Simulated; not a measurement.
# La4H12, PBE: a self-consistent calculation at fixed positions

Program: an electronic-structure code (development build), plane waves with its own PAW datasets. The cell is a known structure type with other elements put in, then strained and with its atoms displaced. It was generated, and needn't be a real material.

## Input

Lengths are in Å, energies in eV and positions fractional. Keys for the starting density, mixing and convergence are left out.

```yaml
crystal:
  lattice:
    - [6.182866, 0.003659, 0.002776]
    - [0.003947, 6.665205, 0.001745]
    - [0.00192, 0.001119, 4.277]
  atoms:
    - { symbol: La, position: [0.361588, 0.25135, 0.077114] }
    - { symbol: La, position: [0.131562, 0.751283, 0.566451] }
    - { symbol: La, position: [0.869231, 0.247605, 0.431186] }
    - { symbol: La, position: [0.631973, 0.753941, 0.93714] }
    - { symbol: H, position: [0.527981, 0.255227, 0.595599] }
    - { symbol: H, position: [0.977179, 0.753992, 0.087773] }
    - { symbol: H, position: [0.017358, 0.245322, 0.905944] }
    - { symbol: H, position: [0.475858, 0.754071, 0.411637] }
    - { symbol: H, position: [0.160769, 0.066261, 0.367419] }
    - { symbol: H, position: [0.332436, 0.933236, 0.879548] }
    - { symbol: H, position: [0.664345, 0.429229, 0.126478] }
    - { symbol: H, position: [0.839358, 0.56345, 0.626801] }
    - { symbol: H, position: [0.826672, 0.938337, 0.609614] }
    - { symbol: H, position: [0.654543, 0.070129, 0.124064] }
    - { symbol: H, position: [0.33121, 0.558632, 0.873109] }
    - { symbol: H, position: [0.172244, 0.434568, 0.374175] }
kpoints:
  mp_grid: { grid: [3, 3, 4], shift: [0.5, 0.5, 0.0] }
magnetization:
  spin_polarized: false
scf:
  occupations: { method: fermi_dirac }
  lower_state_search: "off"
hamiltonian:
  pseudopotentials: { kind: paw }
  xc: pbe
basis:
  ecutwfc: 420
```

## Result

- Free energy: -25196.5559 eV per cell, -1574.7847 eV per atom (its zero depends on the PAW datasets)
- Energy extrapolated to zero smearing: -25196.5559 eV per cell
- Valence electrons: 56
- k-points at the start of the run: 19
- Spin: not polarised

Electrons near each atom are the smooth valence density's integral over a sphere (radii in Å: La 1.40, H 0.66). The spheres may overlap, only waves up to 11 Å⁻¹ are summed, and the values aren't ionic charges.

| Atom | Electrons |
|---|---|
| La 1 | 8.35 |
| La 2 | 8.32 |
| La 3 | 8.34 |
| La 4 | 8.30 |
| H 5 | 0.68 |
| H 6 | 0.69 |
| H 7 | 0.69 |
| H 8 | 0.69 |
| H 9 | 0.73 |
| H 10 | 0.71 |
| H 11 | 0.71 |
| H 12 | 0.71 |
| H 13 | 0.71 |
| H 14 | 0.72 |
| H 15 | 0.71 |
| H 16 | 0.72 |

Long-wave Fourier components of the smooth valence density, as its integral over the cell times exp(-iG·r), in electrons:

| h k l | d, Å | Re | Im |
|---|---|---|---|
| 0 1 0 | 6.665 | 0.37 | -0.15 |
| 1 0 0 | 6.183 | 0.26 | -0.25 |
| 1 1 0 | 4.536 | -0.08 | 0.08 |
| 1 -1 0 | 4.530 | 0.16 | 0.42 |
| 0 0 1 | 4.277 | -0.09 | -0.65 |
| 0 1 1 | 3.600 | -9.00 | 0.01 |
| 0 1 -1 | 3.599 | 8.99 | 0.18 |
| 1 0 1 | 3.519 | -12.3 | 0.12 |
| 1 0 -1 | 3.516 | -11.8 | -0.22 |
| 0 2 0 | 3.333 | -17.8 | 0.38 |
| 1 1 1 | 3.113 | -10.5 | 0.04 |
| 1 -1 1 | 3.110 | 10.2 | -0.30 |
| 1 1 -1 | 3.110 | -10.5 | -0.40 |
| 1 -1 -1 | 3.110 | 10.2 | 0.50 |

This state isn't known to be the ground state.
